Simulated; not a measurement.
# Co2Ce2Si4, r2SCAN +U: a self-consistent calculation at fixed positions

Program: an electronic-structure code (development build), plane waves with its own PAW datasets. The cell is a known structure type with other elements put in, at an estimated volume. It was generated, and needn't be a real material.

## Input

Lengths are in Å, energies in eV and positions fractional. Keys for the starting density, mixing and convergence are left out.

```yaml
crystal:
  lattice:
    - [4.06171007, 0.0, 0.0]
    - [2.03085454, -8.26244268, 0.0]
    - [0.0, 0.0, -4.01485981]
  atoms:
    - { symbol: Co, position: [0.66, 0.68, 0.25] }
    - { symbol: Co, position: [0.34, 0.32, 0.75] }
    - { symbol: Ce, position: [0.102, 0.796, 0.75] }
    - { symbol: Ce, position: [0.898, 0.204, 0.25] }
    - { symbol: Si, position: [0.473, 0.054, 0.75] }
    - { symbol: Si, position: [0.527, 0.946, 0.25] }
    - { symbol: Si, position: [0.252, 0.496, 0.25] }
    - { symbol: Si, position: [0.748, 0.504, 0.75] }
kpoints:
  mp_grid: { grid: [5, 2, 5], shift: [0.5, 0.0, 0.5] }
magnetization:
  spin_polarized: false
scf:
  occupations: { method: methfessel_paxton, width: 0.0885 }
hamiltonian:
  pseudopotentials: { kind: paw }
  xc: r2scan
  hubbard:
    projectors: atomic
    sites:
      - { species: Ce, l: f, u_eff: 3.0 }
      - { species: Co, l: d, u_eff: 4.85 }
basis:
  ecutwfc: 500
```

## Result

- Free energy: -25993.8594 eV per cell, -3249.2324 eV per atom (its zero depends on the PAW datasets)
- Energy extrapolated to zero smearing: -25993.8581 eV per cell
- Valence electrons: 74
- k-points at the start of the run: 18
- Spin: not polarised

Electrons near each atom are the smooth valence density's integral over a sphere (radii in Å: Co 1.39, Ce 1.40, Si 1.40). The spheres may overlap, only waves up to 11 Å⁻¹ are summed, and the values aren't ionic charges.

| Atom | Electrons |
|---|---|
| Co 1 | 17.10 |
| Co 2 | 17.10 |
| Ce 3 | 9.29 |
| Ce 4 | 9.29 |
| Si 5 | 4.04 |
| Si 6 | 4.04 |
| Si 7 | 3.36 |
| Si 8 | 3.36 |

Eigenvalues of the Hubbard occupation matrices (for one spin):

- Co 1 3d: 0.79 0.85 0.87 0.87 0.91
- Co 2 3d: 0.79 0.85 0.87 0.87 0.91
- Ce 3 4f: 0.03 0.03 0.04 0.05 0.06 0.09 0.18
- Ce 4 4f: 0.03 0.03 0.04 0.05 0.06 0.09 0.18

Long-wave Fourier components of the smooth valence density, as its integral over the cell times exp(-iG·r), in electrons:

| h k l | d, Å | Re | Im |
|---|---|---|---|
| 0 1 0 | 8.262 | -8.28 | 0.00 |
| 0 2 0 | 4.131 | -22.9 | 0.00 |
| 1 0 0 | 3.944 | -8.74 | 0.00 |
| 1 1 0 | 3.944 | -8.74 | 0.00 |
| 0 1 1 | 3.611 | 14.8 | 0.00 |
| 0 1 -1 | 3.611 | -14.8 | 0.00 |
| 1 2 0 | 3.269 | 20.6 | 0.00 |
| 1 -1 0 | 3.269 | 20.6 | 0.00 |
| 0 2 1 | 2.879 | -22.4 | 0.00 |
| 0 2 -1 | 2.879 | 22.4 | 0.00 |
| 1 0 1 | 2.814 | 24.0 | 0.00 |
| 1 0 -1 | 2.814 | -24.0 | 0.00 |
| 1 1 1 | 2.814 | -24.0 | 0.00 |
| 1 1 -1 | 2.814 | 24.0 | 0.00 |

This state isn't known to be the ground state.
